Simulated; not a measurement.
# Sb2Si4, a composed functional: a self-consistent calculation at fixed positions

Program: an electronic-structure code (development build), plane waves with its own PAW datasets. The cell is a known structure type with other elements put in, at an estimated volume. It was generated, and needn't be a real material.

## Input

Lengths are in Å, energies in eV and positions fractional. Keys for the starting density, mixing and convergence are left out.

```yaml
crystal:
  lattice:
    - [-4.567303, 2.646884, 0.0]
    - [0.0, 2.646884, 4.72646]
    - [4.567303, 2.646884, 0.0]
  atoms:
    - { symbol: Sb, position: [0.0, 0.0, 0.0] }
    - { symbol: Sb, position: [0.75, 0.5, 0.25] }
    - { symbol: Si, position: [0.667, 0.0, 0.333] }
    - { symbol: Si, position: [0.333, 0.0, 0.667] }
    - { symbol: Si, position: [0.083, 0.5, 0.917] }
    - { symbol: Si, position: [0.417, 0.5, 0.583] }
kpoints:
  mp_grid: { grid: [5, 4, 5], shift: [0.5, 0.5, 0.5] }
magnetization:
  spin_polarized: false
scf:
  occupations: { method: fermi_dirac }
  lower_state_search: "off"
hamiltonian:
  pseudopotentials: { kind: paw }
  xc: { exchange: { b88: 0.33, pbe: 0.67 }, correlation: lda }
basis:
  ecutwfc: 420
```

## Result

- Free energy: -15696.4327 eV per cell, -2616.0721 eV per atom (its zero depends on the PAW datasets)
- Energy extrapolated to zero smearing: -15696.3753 eV per cell
- Valence electrons: 46
- k-points at the start of the run: 30
- Spin: not polarised

Electrons near each atom are the smooth valence density's integral over a sphere (radii in Å: Sb 1.40, Si 1.40). The spheres may overlap, only waves up to 11 Å⁻¹ are summed, and the values aren't ionic charges.

| Atom | Electrons |
|---|---|
| Sb 1 | 13.17 |
| Sb 2 | 13.17 |
| Si 3 | 3.13 |
| Si 4 | 3.13 |
| Si 5 | 3.13 |
| Si 6 | 3.13 |

Long-wave Fourier components of the smooth valence density, as its integral over the cell times exp(-iG·r), in electrons:

| h k l | d, Å | Re | Im |
|---|---|---|---|
| 0 0 1 | 4.122 | 8.97 | -8.97 |
| 0 1 1 | 4.122 | 8.97 | 8.97 |
| 1 0 0 | 4.122 | 8.97 | 8.97 |
| 1 1 0 | 4.122 | 8.97 | -8.97 |
| 1 1 -1 | 3.284 | 16.3 | 0.00 |
| 1 -1 -1 | 3.284 | 16.3 | 0.00 |
| 0 1 -1 | 2.596 | 7.18 | -7.18 |
| 0 2 1 | 2.596 | 7.18 | -7.18 |
| 1 2 0 | 2.596 | 7.18 | 7.18 |
| 1 -1 0 | 2.596 | 7.18 | -7.18 |
| 1 0 -2 | 2.542 | 8.81 | -8.81 |
| 1 -1 -2 | 2.542 | 8.80 | 8.80 |
| 2 0 -1 | 2.542 | 8.81 | -8.81 |
| 2 1 -1 | 2.542 | 8.80 | 8.80 |

This state isn't known to be the ground state.
